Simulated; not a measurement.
# In4Fe4Sn4, a composed functional: a self-consistent calculation at fixed positions

Program: an electronic-structure code (development build), plane waves with its own PAW datasets. The cell is a known structure type with other elements put in, at an estimated volume. It was generated, and needn't be a real material.

## Input

Lengths are in Å, energies in eV and positions fractional. Keys for the starting density, mixing and convergence are left out.

```yaml
crystal:
  lattice:
    - [7.300827, 0.0, 0.0]
    - [0.0, 7.716655, 0.0]
    - [0.0, 0.0, 4.55793]
  atoms:
    - { symbol: In, position: [0.48789, 0.20123, 0.75] }
    - { symbol: In, position: [0.51211, 0.79877, 0.25] }
    - { symbol: In, position: [0.01211, 0.70123, 0.25] }
    - { symbol: In, position: [0.98789, 0.29877, 0.75] }
    - { symbol: Fe, position: [0.70069, 0.58502, 0.7559] }
    - { symbol: Fe, position: [0.29931, 0.41498, 0.2559] }
    - { symbol: Fe, position: [0.79931, 0.08502, 0.2559] }
    - { symbol: Fe, position: [0.20069, 0.91498, 0.7559] }
    - { symbol: Sn, position: [0.81342, 0.9132, 0.7533] }
    - { symbol: Sn, position: [0.18658, 0.0868, 0.2533] }
    - { symbol: Sn, position: [0.68658, 0.4132, 0.2533] }
    - { symbol: Sn, position: [0.31342, 0.5868, 0.7533] }
kpoints:
  mp_grid: { grid: [3, 3, 4], shift: [0.5, 0.5, 0.5] }
magnetization:
  spin_polarized: false
scf:
  occupations: { method: fermi_dirac }
  lower_state_search: "off"
hamiltonian:
  pseudopotentials: { kind: paw }
  xc: { exchange: r2scan, correlation: pbe }
basis:
  ecutwfc: 500
```

## Result

- Free energy: -64530.9291 eV per cell, -5377.5774 eV per atom (its zero depends on the PAW datasets)
- Energy extrapolated to zero smearing: -64530.6960 eV per cell
- Valence electrons: 172
- k-points at the start of the run: 8
- Spin: not polarised

Electrons near each atom are the smooth valence density's integral over a sphere (radii in Å: In 1.40, Fe 1.40, Sn 1.40). The spheres may overlap, only waves up to 11 Å⁻¹ are summed, and the values aren't ionic charges.

| Atom | Electrons |
|---|---|
| In 1 | 11.30 |
| In 2 | 11.30 |
| In 3 | 11.30 |
| In 4 | 11.30 |
| Fe 5 | 15.49 |
| Fe 6 | 15.49 |
| Fe 7 | 15.49 |
| Fe 8 | 15.49 |
| Sn 9 | 12.31 |
| Sn 10 | 12.31 |
| Sn 11 | 12.31 |
| Sn 12 | 12.31 |

Long-wave Fourier components of the smooth valence density, as its integral over the cell times exp(-iG·r), in electrons:

| h k l | d, Å | Re | Im |
|---|---|---|---|
| 1 1 0 | 5.303 | 17.3 | 0.00 |
| 1 -1 0 | 5.303 | 17.3 | 0.00 |
| 0 1 1 | 3.925 | -12.2 | 1.42 |
| 0 1 -1 | 3.925 | 12.2 | 1.42 |
| 0 2 0 | 3.858 | 13.4 | 0.00 |
| 2 0 0 | 3.650 | -33.2 | 0.00 |
| 1 1 1 | 3.457 | 12.6 | -0.92 |
| 1 1 -1 | 3.457 | -12.6 | -0.92 |
| 1 -1 1 | 3.457 | 12.6 | -0.92 |
| 1 -1 -1 | 3.457 | -12.6 | -0.92 |
| 1 2 0 | 3.411 | 10.0 | 0.00 |
| 1 -2 0 | 3.411 | -10.0 | 0.00 |
| 2 1 0 | 3.300 | 5.97 | 0.00 |
| 2 -1 0 | 3.300 | -5.97 | 0.00 |

This state isn't known to be the ground state.
